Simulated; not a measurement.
# F6Br2, r2SCAN: a self-consistent calculation at fixed positions

Program: an electronic-structure code (development build), plane waves with its own PAW datasets. The cell is strained, with displaced atoms. It was generated, and needn't be a real material.

## Input

Lengths are in Å, energies in eV and positions fractional. Keys for the starting density, mixing and convergence are left out.

```yaml
crystal:
  lattice:
    - [2.630471, 3.73715, 0.086088]
    - [2.713661, -3.797678, -0.072897]
    - [-0.01644, -0.144163, -6.977481]
  atoms:
    - { symbol: F, position: [0.094184, 0.887523, 0.016269] }
    - { symbol: F, position: [0.868353, 0.091425, 0.542394] }
    - { symbol: F, position: [0.557579, 0.430885, 0.80208] }
    - { symbol: F, position: [0.431209, 0.566225, 0.299039] }
    - { symbol: F, position: [0.258141, 0.749142, 0.701228] }
    - { symbol: F, position: [0.760342, 0.253266, 0.194736] }
    - { symbol: Br, position: [0.31617, 0.673918, 0.938986] }
    - { symbol: Br, position: [0.6716, 0.353193, 0.422314] }
kpoints:
  mp_grid: { grid: [4, 4, 3], shift: [0.0, 0.5, 0.0] }
magnetization:
  spin_polarized: false
scf:
  occupations: { method: gaussian, width: 0.183 }
  lower_state_search: "off"
hamiltonian:
  pseudopotentials: { kind: paw }
  xc: r2scan
basis:
  ecutwfc: 500
```

## Result

- Free energy: -10433.6081 eV per cell, -1304.2010 eV per atom (its zero depends on the PAW datasets)
- Energy extrapolated to zero smearing: -10433.6081 eV per cell
- Valence electrons: 56
- k-points at the start of the run: 24
- Spin: not polarised

Electrons near each atom are the smooth valence density's integral over a sphere (radii in Å: F 0.96, Br 1.40). The spheres may overlap, only waves up to 11 Å⁻¹ are summed, and the values aren't ionic charges.

| Atom | Electrons |
|---|---|
| F 1 | 6.72 |
| F 2 | 6.65 |
| F 3 | 6.63 |
| F 4 | 6.69 |
| F 5 | 6.71 |
| F 6 | 6.67 |
| Br 7 | 6.87 |
| Br 8 | 6.58 |

Long-wave Fourier components of the smooth valence density, as its integral over the cell times exp(-iG·r), in electrons:

| h k l | d, Å | Re | Im |
|---|---|---|---|
| 0 0 1 | 6.973 | 0.80 | 0.70 |
| 0 1 0 | 4.404 | -6.01 | 0.83 |
| 1 0 0 | 4.312 | -5.65 | 0.63 |
| 1 -1 0 | 3.764 | -4.66 | 0.52 |
| 0 1 1 | 3.758 | -7.82 | 8.35 |
| 1 0 -1 | 3.715 | -6.65 | -7.88 |
| 0 1 -1 | 3.691 | 7.43 | 5.53 |
| 1 0 1 | 3.622 | 8.86 | -7.72 |
| 0 0 2 | 3.486 | -3.57 | 0.79 |
| 1 -1 -1 | 3.372 | -3.83 | -8.93 |
| 1 -1 1 | 3.256 | 3.58 | -8.67 |
| 0 1 2 | 2.760 | 13.0 | -9.27 |
| 1 0 -2 | 2.749 | 12.0 | 10.5 |
| 0 1 -2 | 2.708 | 14.5 | 11.2 |

This state isn't known to be the ground state.
